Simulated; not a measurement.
# KF6P, PBE: a self-consistent calculation at fixed positions

Program: an electronic-structure code (development build), plane waves with its own PAW datasets. The cell is a known structure type with other elements put in, then strained and with its atoms displaced. It was generated, and needn't be a real material.

## Input

Lengths are in Å, energies in eV and positions fractional. Keys for the starting density, mixing and convergence are left out.

```yaml
crystal:
  lattice:
    - [-0.090819, 3.936446, 3.986326]
    - [3.917837, -0.014266, 3.909772]
    - [3.975826, 3.917882, -0.072255]
  atoms:
    - { symbol: K, position: [0.500182, 0.493238, 0.487682] }
    - { symbol: F, position: [0.807093, 0.183182, 0.197959] }
    - { symbol: F, position: [0.187249, 0.814777, 0.188092] }
    - { symbol: F, position: [0.189444, 0.81479, 0.782738] }
    - { symbol: F, position: [0.775037, 0.225792, 0.853048] }
    - { symbol: F, position: [0.211399, 0.217935, 0.789834] }
    - { symbol: F, position: [0.785025, 0.789869, 0.17871] }
    - { symbol: P, position: [0.001944, 0.001251, 0.00617] }
kpoints:
  mp_grid: { grid: [4, 4, 4], shift: [0.5, 0.5, 0.0] }
magnetization:
  spin_polarized: false
scf:
  occupations: { method: fermi_dirac }
  lower_state_search: "off"
hamiltonian:
  pseudopotentials: { kind: paw }
  xc: pbe
basis:
  ecutwfc: 420
```

## Result

- Free energy: -7146.7830 eV per cell, -893.3479 eV per atom (its zero depends on the PAW datasets)
- Energy extrapolated to zero smearing: -7146.7830 eV per cell
- Valence electrons: 56
- k-points at the start of the run: 32
- Spin: not polarised

Electrons near each atom are the smooth valence density's integral over a sphere (radii in Å: K 1.40, F 0.96, P 1.39). The spheres may overlap, only waves up to 11 Å⁻¹ are summed, and the values aren't ionic charges.

| Atom | Electrons |
|---|---|
| K 1 | 7.98 |
| F 2 | 6.98 |
| F 3 | 6.98 |
| F 4 | 6.82 |
| F 5 | 6.94 |
| F 6 | 6.81 |
| F 7 | 6.80 |
| P 8 | 12.39 |

Long-wave Fourier components of the smooth valence density, as its integral over the cell times exp(-iG·r), in electrons:

| h k l | d, Å | Re | Im |
|---|---|---|---|
| 1 0 0 | 4.655 | 6.97 | 0.53 |
| 0 0 1 | 4.626 | 9.94 | -0.75 |
| 0 1 0 | 4.538 | 7.40 | -0.82 |
| 1 1 1 | 4.516 | 7.40 | -1.31 |
| 0 1 1 | 3.990 | 22.6 | -2.11 |
| 1 1 0 | 3.982 | 21.9 | 0.46 |
| 1 0 1 | 3.934 | 24.1 | 2.67 |
| 1 0 -1 | 2.873 | -1.32 | 3.41 |
| 1 -1 0 | 2.813 | 0.37 | -2.02 |
| 2 1 1 | 2.800 | -0.91 | 0.58 |
| 0 1 -1 | 2.797 | 0.23 | 0.39 |
| 1 1 2 | 2.790 | 1.97 | 2.88 |
| 1 2 1 | 2.767 | -2.07 | -3.27 |
| 1 -1 -1 | 2.433 | -7.88 | 0.95 |

This state isn't known to be the ground state.
